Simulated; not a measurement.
# Cl6HfSb4, a composed functional: a self-consistent calculation at fixed positions

Program: an electronic-structure code (development build), plane waves with its own PAW datasets. The cell is a known structure type with other elements put in, at an estimated volume. It was generated, and needn't be a real material.

## Input

Lengths are in Å, energies in eV and positions fractional. Keys for the starting density, mixing and convergence are left out.

```yaml
crystal:
  lattice:
    - [6.588611, 0.0, 0.0]
    - [0.609096, 6.61606, 0.0]
    - [1.891231, 1.955804, 7.16279]
  atoms:
    - { symbol: Cl, position: [0.1227, 0.6477, 0.1084] }
    - { symbol: Cl, position: [0.8773, 0.3523, 0.8916] }
    - { symbol: Hf, position: [0.0, 0.0, 0.0] }
    - { symbol: Cl, position: [0.2157, 0.0229, 0.6954] }
    - { symbol: Cl, position: [0.7843, 0.9771, 0.3046] }
    - { symbol: Cl, position: [0.27, 0.127, 0.0884] }
    - { symbol: Cl, position: [0.73, 0.873, 0.9116] }
    - { symbol: Sb, position: [0.50408, 0.4202, 0.28775] }
    - { symbol: Sb, position: [0.49592, 0.5798, 0.71225] }
    - { symbol: Sb, position: [0.27738, 0.68076, 0.45809] }
    - { symbol: Sb, position: [0.72262, 0.31924, 0.54191] }
kpoints:
  mp_grid: { grid: [3, 3, 3], shift: [0.5, 0.5, 0.0] }
magnetization:
  spin_polarized: false
scf:
  occupations: { method: fermi_dirac, width: 0.0167 }
  lower_state_search: "off"
hamiltonian:
  pseudopotentials: { kind: paw }
  xc: { exchange: r2scan, correlation: pbesol }
basis:
  ecutwfc: 500
```

## Result

- Free energy: -48306.6014 eV per cell, -4391.5092 eV per atom (its zero depends on the PAW datasets)
- Energy extrapolated to zero smearing: -48306.5998 eV per cell
- Valence electrons: 128
- k-points at the start of the run: 14
- Spin: not polarised

Electrons near each atom are the smooth valence density's integral over a sphere (radii in Å: Cl 1.28, Hf 1.40, Sb 1.40). The spheres may overlap, only waves up to 11 Å⁻¹ are summed, and the values aren't ionic charges.

| Atom | Electrons |
|---|---|
| Cl 1 | 6.32 |
| Cl 2 | 6.32 |
| Hf 3 | 24.17 |
| Cl 4 | 6.32 |
| Cl 5 | 6.32 |
| Cl 6 | 6.31 |
| Cl 7 | 6.31 |
| Sb 8 | 13.11 |
| Sb 9 | 13.11 |
| Sb 10 | 13.12 |
| Sb 11 | 13.12 |

Long-wave Fourier components of the smooth valence density, as its integral over the cell times exp(-iG·r), in electrons:

| h k l | d, Å | Re | Im |
|---|---|---|---|
| 0 0 1 | 7.163 | 7.95 | 0.00 |
| 1 0 0 | 6.383 | 2.73 | 0.00 |
| 0 1 0 | 6.382 | 2.78 | 0.00 |
| 0 1 1 | 5.546 | 32.5 | 0.00 |
| 1 0 1 | 5.430 | 30.2 | 0.00 |
| 1 1 1 | 4.677 | 13.5 | 0.00 |
| 1 1 0 | 4.571 | 57.8 | 0.00 |
| 1 -1 0 | 4.458 | 21.9 | 0.00 |
| 1 0 -1 | 4.297 | 39.0 | 0.00 |
| 0 1 -1 | 4.242 | 34.7 | 0.00 |
| 1 -1 -1 | 3.823 | 32.2 | 0.00 |
| 1 -1 1 | 3.747 | 24.6 | 0.00 |
| 0 0 2 | 3.581 | 17.7 | 0.00 |
| 0 1 2 | 3.547 | 17.7 | 0.00 |

This state isn't known to be the ground state.
